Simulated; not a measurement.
# Ni3Pd3As3, r2SCAN +U: a self-consistent calculation at fixed positions

Program: an electronic-structure code (development build), plane waves with its own PAW datasets. The cell is a known structure type with other elements put in, at an estimated volume. It was generated, and needn't be a real material.

## Input

Lengths are in Å, energies in eV and positions fractional. Keys for the starting density, mixing and convergence are left out.

```yaml
crystal:
  lattice:
    - [6.243687, 0.0, 0.0]
    - [-3.121844, 5.407195, 0.0]
    - [0.0, 0.0, 3.738845]
  atoms:
    - { symbol: Ni, position: [0.2515, 0.0, 0.0] }
    - { symbol: Ni, position: [0.7485, 0.7485, 0.0] }
    - { symbol: Ni, position: [0.0, 0.2515, 0.0] }
    - { symbol: Pd, position: [0.5729, 0.0, 0.5] }
    - { symbol: Pd, position: [0.4271, 0.4271, 0.5] }
    - { symbol: Pd, position: [0.0, 0.5729, 0.5] }
    - { symbol: As, position: [0.0, 0.0, 0.5] }
    - { symbol: As, position: [0.3333, 0.6667, 0.0] }
    - { symbol: As, position: [0.6667, 0.3333, 0.0] }
kpoints:
  mp_grid: { grid: [4, 4, 5], shift: [0.0, 0.0, 0.5] }
magnetization:
  spin_polarized: false
scf:
  occupations: { method: fermi_dirac, width: 0.0229 }
  lower_state_search: "off"
hamiltonian:
  pseudopotentials: { kind: paw }
  xc: r2scan
  hubbard:
    projectors: all-electron-ortho-atomic
    sites: [{ species: Ni, l: d, u_eff: 3.56 }]
basis:
  ecutwfc: 500
```

## Result

- Free energy: -53084.9221 eV per cell, -5898.3247 eV per atom (its zero depends on the PAW datasets)
- Energy extrapolated to zero smearing: -53084.9187 eV per cell
- Valence electrons: 153
- k-points at the start of the run: 21
- Spin: not polarised

Electrons near each atom are the smooth valence density's integral over a sphere (radii in Å: Ni 1.38, Pd 1.40, As 1.40). The spheres may overlap, only waves up to 11 Å⁻¹ are summed, and the values aren't ionic charges.

| Atom | Electrons |
|---|---|
| Ni 1 | 17.88 |
| Ni 2 | 17.88 |
| Ni 3 | 17.88 |
| Pd 4 | 17.36 |
| Pd 5 | 17.36 |
| Pd 6 | 17.36 |
| As 7 | 14.31 |
| As 8 | 14.34 |
| As 9 | 14.34 |

Eigenvalues of the Hubbard occupation matrices (for one spin):

- Ni 1 3d: 0.83 0.86 0.92 0.95 0.96
- Ni 2 3d: 0.83 0.86 0.92 0.95 0.96
- Ni 3 3d: 0.83 0.86 0.92 0.95 0.96

Long-wave Fourier components of the smooth valence density, as its integral over the cell times exp(-iG·r), in electrons:

| h k l | d, Å | Re | Im |
|---|---|---|---|
| 0 1 0 | 5.407 | 3.72 | 0.00 |
| 1 0 0 | 5.407 | 3.72 | 0.00 |
| 1 -1 0 | 5.407 | 3.71 | 0.00 |
| 0 0 1 | 3.739 | 15.8 | 0.00 |
| 1 1 0 | 3.122 | 2.30 | -8.02 |
| 1 -2 0 | 3.122 | 2.30 | -8.02 |
| 2 -1 0 | 3.122 | 2.30 | 8.02 |
| 0 1 1 | 3.075 | 2.68 | 0.00 |
| 0 1 -1 | 3.075 | 2.68 | 0.00 |
| 1 0 1 | 3.075 | 2.68 | 0.00 |
| 1 0 -1 | 3.075 | 2.68 | 0.00 |
| 1 -1 1 | 3.075 | 2.67 | 0.00 |
| 1 -1 -1 | 3.075 | 2.67 | 0.00 |
| 0 2 0 | 2.704 | 10.7 | 0.00 |

This state isn't known to be the ground state.
